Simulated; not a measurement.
# Se4Au4In, r2SCAN: a self-consistent calculation at fixed positions

Program: an electronic-structure code (development build), plane waves with its own PAW datasets. The cell is a crystal's, with a point defect. It was generated, and needn't be a real material.

## Input

Lengths are in Å, energies in eV and positions fractional. Keys for the starting density, mixing and convergence are left out.

```yaml
crystal:
  lattice:
    - [-0.079676, 3.612054, -0.028079]
    - [6.321144, -1.937762, 0.106132]
    - [1.851264, 0.021063, -8.348753]
  atoms:
    - { symbol: Se, position: [0.330385, 0.655809, 0.312478] }
    - { symbol: Se, position: [0.67204, 0.343293, 0.690191] }
    - { symbol: Se, position: [0.401998, 0.782131, 0.731528] }
    - { symbol: Se, position: [0.601135, 0.211607, 0.272713] }
    - { symbol: Au, position: [0.358528, 0.713603, 0.018856] }
    - { symbol: Au, position: [0.644848, 0.285973, 0.982467] }
    - { symbol: Au, position: [0.038637, 0.067672, 0.697629] }
    - { symbol: Au, position: [0.971131, 0.934941, 0.297618] }
    - { symbol: In, position: [0.310992, 0.31394, 0.44766] }
kpoints:
  mp_grid: { grid: [5, 3, 2], shift: [0.5, 0.5, 0.5] }
magnetization:
  spin_polarized: false
scf:
  occupations: { method: fermi_dirac }
  lower_state_search: "off"
hamiltonian:
  pseudopotentials: { kind: paw }
  xc: r2scan
basis:
  ecutwfc: 500
```

## Result

- Free energy: -80174.3756 eV per cell, -8908.2640 eV per atom (its zero depends on the PAW datasets)
- Energy extrapolated to zero smearing: -80174.3273 eV per cell
- Valence electrons: 153
- k-points at the start of the run: 15
- Spin: not polarised

Electrons near each atom are the smooth valence density's integral over a sphere (radii in Å: Se 1.40, Au 1.40, In 1.40). The spheres may overlap, only waves up to 11 Å⁻¹ are summed, and the values aren't ionic charges.

| Atom | Electrons |
|---|---|
| Se 1 | 15.47 |
| Se 2 | 15.36 |
| Se 3 | 15.17 |
| Se 4 | 15.71 |
| Au 5 | 17.88 |
| Au 6 | 17.85 |
| Au 7 | 18.19 |
| Au 8 | 18.08 |
| In 9 | 12.24 |

Long-wave Fourier components of the smooth valence density, as its integral over the cell times exp(-iG·r), in electrons:

| h k l | d, Å | Re | Im |
|---|---|---|---|
| 0 0 1 | 8.374 | -2.11 | -4.00 |
| 0 1 0 | 6.147 | 9.04 | -10.2 |
| 0 1 1 | 5.517 | -0.08 | 10.3 |
| 0 1 -1 | 4.537 | -13.9 | 8.40 |
| 0 0 2 | 4.187 | -30.9 | 5.80 |
| 0 1 2 | 3.841 | -28.4 | -9.21 |
| 1 -1 0 | 3.506 | -11.0 | 0.41 |
| 1 0 0 | 3.422 | -24.1 | -8.12 |
| 1 -1 -1 | 3.286 | -25.9 | 2.52 |
| 1 0 1 | 3.248 | -18.7 | 8.16 |
| 1 -1 1 | 3.185 | -22.9 | -2.30 |
| 0 1 -2 | 3.175 | -18.3 | -3.49 |
| 0 2 1 | 3.095 | -26.5 | -3.62 |
| 1 0 -1 | 3.093 | -8.31 | 6.51 |

This state isn't known to be the ground state.
